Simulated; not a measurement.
# Ge2Pd2Ce2, a composed functional: a self-consistent calculation at fixed positions

Program: an electronic-structure code (development build), plane waves with its own PAW datasets. The cell is a known structure type with other elements put in, then strained and with its atoms displaced. It was generated, and needn't be a real material.

## Input

Lengths are in Å, energies in eV and positions fractional. Keys for the starting density, mixing and convergence are left out.

```yaml
crystal:
  lattice:
    - [2.104995, 3.682853, -0.045816]
    - [-2.07095, 3.663197, 0.012493]
    - [-0.103747, -0.034231, 7.697092]
  atoms:
    - { symbol: Ge, position: [0.257281, 0.326961, 0.2355] }
    - { symbol: Ge, position: [0.610439, 0.714819, 0.738052] }
    - { symbol: Pd, position: [0.335977, 0.303438, 0.770879] }
    - { symbol: Pd, position: [0.671729, 0.693929, 0.271671] }
    - { symbol: Ce, position: [0.012969, 0.049109, 0.992688] }
    - { symbol: Ce, position: [0.962738, 0.058668, 0.489648] }
kpoints:
  mp_grid: { grid: [5, 5, 3], shift: [0.5, 0.0, 0.5] }
magnetization:
  spin_polarized: false
scf:
  occupations: { method: cold, width: 0.0232 }
  lower_state_search: "off"
hamiltonian:
  pseudopotentials: { kind: paw }
  xc: { exchange: { b88: 0.41, rpw86: 0.59 }, correlation: lyp }
basis:
  ecutwfc: 420
```

## Result

- Free energy: -35872.4439 eV per cell, -5978.7406 eV per atom (its zero depends on the PAW datasets)
- Energy extrapolated to zero smearing: -35872.4439 eV per cell
- Valence electrons: 88
- k-points at the start of the run: 38
- Spin: not polarised

Electrons near each atom are the smooth valence density's integral over a sphere (radii in Å: Ge 1.40, Pd 1.40, Ce 1.40). The spheres may overlap, only waves up to 11 Å⁻¹ are summed, and the values aren't ionic charges.

| Atom | Electrons |
|---|---|
| Ge 1 | 13.72 |
| Ge 2 | 13.61 |
| Pd 3 | 17.77 |
| Pd 4 | 17.77 |
| Ce 5 | 9.48 |
| Ce 6 | 9.44 |

Long-wave Fourier components of the smooth valence density, as the integral over the cell of the density times exp(-iG·r), in electrons:

| h k l | d, Å | Re | Im |
|---|---|---|---|
| 0 0 1 | 7.695 | 0.14 | -0.17 |
| 0 0 2 | 3.847 | -35.3 | 5.02 |
| 1 1 0 | 3.673 | -20.0 | -7.14 |
| 1 0 0 | 3.644 | -9.96 | -2.67 |
| 0 1 0 | 3.615 | -4.96 | -3.17 |
| 1 0 -1 | 3.330 | -4.28 | 2.00 |
| 1 1 -1 | 3.326 | 3.75 | -1.96 |
| 1 1 1 | 3.303 | -5.18 | 6.76 |
| 0 1 1 | 3.297 | 4.14 | -1.84 |
| 1 0 1 | 3.258 | 5.46 | -14.0 |
| 0 1 -1 | 3.248 | -4.26 | -7.05 |
| 1 0 -2 | 2.684 | 25.7 | 4.31 |
| 1 1 -2 | 2.668 | 32.2 | 2.17 |
| 0 1 2 | 2.660 | 19.8 | -3.15 |

This state isn't known to be the ground state. Spin polarisation was switched off, and a magnetic state may lie much lower.
